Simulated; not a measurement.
# SiCaP4Li2, B3LYP: a self-consistent calculation at fixed positions

Program: an electronic-structure code (development build), plane waves with its own PAW datasets. The cell is a known structure type with other elements put in, at an estimated volume. It was generated, and needn't be a real material.

## Input

Lengths are in Å, energies in eV and positions fractional. Keys for the starting density, mixing and convergence are left out.

```yaml
crystal:
  lattice:
    - [-2.884474, 2.884474, 3.706895]
    - [2.884474, -2.884474, 3.706895]
    - [2.884474, 2.884474, -3.706895]
  atoms:
    - { symbol: Si, position: [0.0, 0.0, 0.0] }
    - { symbol: Ca, position: [0.5, 0.5, 0.0] }
    - { symbol: P, position: [0.331, 0.331, 0.378] }
    - { symbol: P, position: [0.669, 0.047, 0.0] }
    - { symbol: P, position: [0.953, 0.953, 0.622] }
    - { symbol: P, position: [0.047, 0.669, 0.0] }
    - { symbol: Li, position: [0.75, 0.25, 0.5] }
    - { symbol: Li, position: [0.25, 0.75, 0.5] }
kpoints:
  mp_grid: { grid: [2, 2, 3], shift: [0, 0, 0] }
magnetization:
  spin_polarized: false
scf:
  occupations: { method: fermi_dirac }
hamiltonian:
  pseudopotentials: { kind: paw }
  xc: b3lyp
basis:
  ecutwfc: 420
```

## Result

The hybrid ran on the mesh above. Its free energy and density were then corrected to a 4×4×5 mesh, by adding the change that a BLYP run showed between the two meshes.

- Free energy: -5908.8213 eV per cell, -738.6027 eV per atom (its zero depends on the PAW datasets)
- Valence electrons: 40
- k-points at the start of the run: 6
- Spin: not polarised

Electrons near each atom are the smooth valence density's integral over a sphere (radii in Å: Si 1.40, Ca 1.40, P 1.39, Li 1.40). The spheres may overlap, only waves up to 11 Å⁻¹ are summed, and the values aren't ionic charges.

| Atom | Electrons |
|---|---|
| Si 1 | 5.87 |
| Ca 2 | 8.60 |
| P 3 | 4.95 |
| P 4 | 4.94 |
| P 5 | 4.95 |
| P 6 | 4.94 |
| Li 7 | 3.54 |
| Li 8 | 3.54 |

Long-wave Fourier components of the smooth valence density, as its integral over the cell times exp(-iG·r), in electrons:

| h k l | d, Å | Re | Im |
|---|---|---|---|
| 0 1 0 | 4.553 | -1.97 | -0.01 |
| 0 1 -1 | 4.553 | -1.97 | -0.01 |
| 1 0 0 | 4.553 | -1.97 | -0.01 |
| 1 0 -1 | 4.553 | -1.97 | -0.01 |
| 0 0 1 | 4.079 | 6.27 | 0.00 |
| 1 -1 0 | 4.079 | 6.27 | 0.00 |
| 1 1 -1 | 3.707 | 1.93 | 0.00 |
| 1 -1 1 | 2.885 | 5.35 | 0.00 |
| 1 -1 -1 | 2.885 | 5.35 | 0.00 |
| 0 2 -1 | 2.743 | 9.61 | -5.13 |
| 1 1 0 | 2.743 | 9.60 | 5.11 |
| 1 1 -2 | 2.743 | 9.59 | 5.10 |
| 2 0 -1 | 2.743 | 9.61 | -5.13 |
| 0 1 1 | 2.437 | -4.66 | 2.04 |

This state isn't known to be the ground state.
